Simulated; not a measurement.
# Cd2V4O8, a composed functional: a self-consistent calculation at fixed positions

Program: an electronic-structure code (development build), plane waves with its own PAW datasets. The cell matches entry 9012330 of the Crystallography Open Database, at 1.042 times its volume per atom.

## Input

Lengths are in Å, energies in eV and positions fractional. Keys for the starting density, mixing and convergence are left out.

```yaml
crystal:
  lattice:
    - [0.0, 4.40795963, 4.40795963]
    - [4.40795963, 0.0, 4.40795963]
    - [4.40795963, 4.40795963, 0.0]
  atoms:
    - { symbol: Cd, position: [0.0, 0.0, 0.0] }
    - { symbol: Cd, position: [0.25, 0.25, 0.25] }
    - { symbol: V, position: [0.625, 0.625, 0.625] }
    - { symbol: V, position: [0.125, 0.625, 0.625] }
    - { symbol: V, position: [0.625, 0.625, 0.125] }
    - { symbol: V, position: [0.625, 0.125, 0.625] }
    - { symbol: O, position: [0.394, 0.394, 0.394] }
    - { symbol: O, position: [0.432, 0.856, 0.856] }
    - { symbol: O, position: [0.394, 0.394, 0.818] }
    - { symbol: O, position: [0.856, 0.432, 0.856] }
    - { symbol: O, position: [0.818, 0.394, 0.394] }
    - { symbol: O, position: [0.856, 0.856, 0.856] }
    - { symbol: O, position: [0.394, 0.818, 0.394] }
    - { symbol: O, position: [0.856, 0.856, 0.432] }
kpoints:
  mp_grid: { grid: [4, 4, 4], shift: [0.0, 0.0, 0.0] }
magnetization:
  spin_polarized: false
scf:
  occupations: { method: fermi_dirac }
  lower_state_search: "off"
hamiltonian:
  pseudopotentials: { kind: paw }
  xc: { exchange: r2scan, correlation: pbe }
basis:
  ecutwfc: 500
```

## Result

- Free energy: -32758.4168 eV per cell, -2339.8869 eV per atom (its zero depends on the PAW datasets)
- Energy extrapolated to zero smearing: -32758.1014 eV per cell
- Valence electrons: 140
- k-points at the start of the run: 8
- Spin: not polarised

Electrons near each atom are the smooth valence density's integral over a sphere (radii in Å: Cd 1.40, V 1.40, O 0.95). The spheres may overlap, only waves up to 11 Å⁻¹ are summed, and the values aren't ionic charges.

| Atom | Electrons |
|---|---|
| Cd 1 | 18.73 |
| Cd 2 | 18.73 |
| V 3 | 12.54 |
| V 4 | 12.54 |
| V 5 | 12.54 |
| V 6 | 12.54 |
| O 7 | 5.75 |
| O 8 | 5.75 |
| O 9 | 5.75 |
| O 10 | 5.75 |
| O 11 | 5.75 |
| O 12 | 5.75 |
| O 13 | 5.75 |
| O 14 | 5.75 |

Long-wave Fourier components of the smooth valence density, as its integral over the cell times exp(-iG·r), in electrons:

| h k l | d, Å | Re | Im |
|---|---|---|---|
| 0 0 1 | 5.090 | -3.66 | 3.66 |
| 0 1 0 | 5.090 | -3.66 | 3.66 |
| 1 0 0 | 5.090 | -3.66 | 3.66 |
| 1 1 1 | 5.090 | -3.66 | -3.66 |
| 0 1 -1 | 3.117 | 29.6 | 0.00 |
| 1 0 -1 | 3.117 | 29.6 | 0.00 |
| 1 1 2 | 3.117 | 29.6 | 0.00 |
| 1 2 1 | 3.117 | 29.6 | 0.00 |
| 1 -1 0 | 3.117 | 29.6 | 0.00 |
| 2 1 1 | 3.117 | 29.6 | 0.00 |
| 0 1 2 | 2.658 | 21.5 | 21.5 |
| 0 2 1 | 2.658 | 21.5 | 21.5 |
| 1 0 2 | 2.658 | 21.5 | 21.5 |
| 1 2 2 | 2.658 | 21.5 | -21.5 |

This state isn't known to be the ground state.
